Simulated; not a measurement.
# Sr2O6NH3, PBE: a self-consistent calculation at fixed positions

Program: an electronic-structure code (development build), plane waves with its own PAW datasets. The cell is strained, with displaced atoms. It was generated, and needn't be a real material.

## Input

Lengths are in Å, energies in eV and positions fractional. Keys for the starting density, mixing and convergence are left out.

```yaml
crystal:
  lattice:
    - [3.275939, 5.654173, 0.019011]
    - [-3.30967, 5.673648, 0.028987]
    - [-0.005376, 0.014933, 3.532349]
  atoms:
    - { symbol: Sr, position: [0.669351, 0.661767, 0.996981] }
    - { symbol: Sr, position: [0.335253, 0.33084, 0.998783] }
    - { symbol: O, position: [0.985316, 0.200243, 0.986395] }
    - { symbol: O, position: [0.188989, 0.810234, 0.994138] }
    - { symbol: O, position: [0.804492, 0.003892, 0.008273] }
    - { symbol: "N", position: [8.0e-06, 0.00199, 0.997762] }
    - { symbol: O, position: [0.452353, 0.005027, 0.491536] }
    - { symbol: O, position: [0.99574, 0.548037, 0.505209] }
    - { symbol: O, position: [0.54249, 0.453529, 0.494197] }
    - { symbol: H, position: [0.297109, 0.003856, 0.499331] }
    - { symbol: H, position: [0.007541, 0.69913, 0.501997] }
    - { symbol: H, position: [0.686822, 0.297128, 0.47169] }
kpoints:
  mp_grid: { grid: [3, 3, 5], shift: [0.0, 0.0, 0.0] }
magnetization:
  spin_polarized: false
scf:
  occupations: { method: fermi_dirac }
  lower_state_search: "off"
hamiltonian:
  pseudopotentials: { kind: paw }
  xc: pbe
basis:
  ecutwfc: 420
```

## Result

- Free energy: -10928.3822 eV per cell, -910.6985 eV per atom (its zero depends on the PAW datasets)
- Energy extrapolated to zero smearing: -10928.3822 eV per cell
- Valence electrons: 64
- k-points at the start of the run: 23
- Spin: not polarised

Electrons near each atom are the smooth valence density's integral over a sphere (radii in Å: Sr 1.40, O 0.95, N 1.02, H 0.66). The spheres may overlap, only waves up to 11 Å⁻¹ are summed, and the values aren't ionic charges.

| Atom | Electrons |
|---|---|
| Sr 1 | 8.07 |
| Sr 2 | 8.08 |
| O 3 | 5.98 |
| O 4 | 5.97 |
| O 5 | 5.95 |
| N 6 | 6.67 |
| O 7 | 5.79 |
| O 8 | 5.78 |
| O 9 | 5.82 |
| H 10 | 0.95 |
| H 11 | 0.92 |
| H 12 | 1.00 |

Long-wave Fourier components of the smooth valence density, as its integral over the cell times exp(-iG·r), in electrons:

| h k l | d, Å | Re | Im |
|---|---|---|---|
| 0 1 0 | 5.708 | 0.70 | -0.65 |
| 1 0 0 | 5.679 | 0.89 | 0.63 |
| 1 1 0 | 5.664 | 1.21 | 0.28 |
| 0 0 1 | 3.532 | 12.2 | 0.15 |
| 1 -1 0 | 3.293 | 6.74 | -1.76 |
| 1 2 0 | 3.284 | 7.35 | -0.90 |
| 2 1 0 | 3.267 | 7.64 | 0.92 |
| 0 1 1 | 3.013 | 9.62 | -0.51 |
| 1 1 1 | 3.009 | 10.6 | -0.14 |
| 1 0 1 | 3.002 | 10.2 | 1.54 |
| 1 0 -1 | 2.997 | 9.55 | -0.32 |
| 0 1 -1 | 2.994 | 9.64 | 0.04 |
| 1 1 -1 | 2.986 | 9.57 | -0.22 |
| 0 2 0 | 2.854 | 7.50 | -0.41 |

This state isn't known to be the ground state.
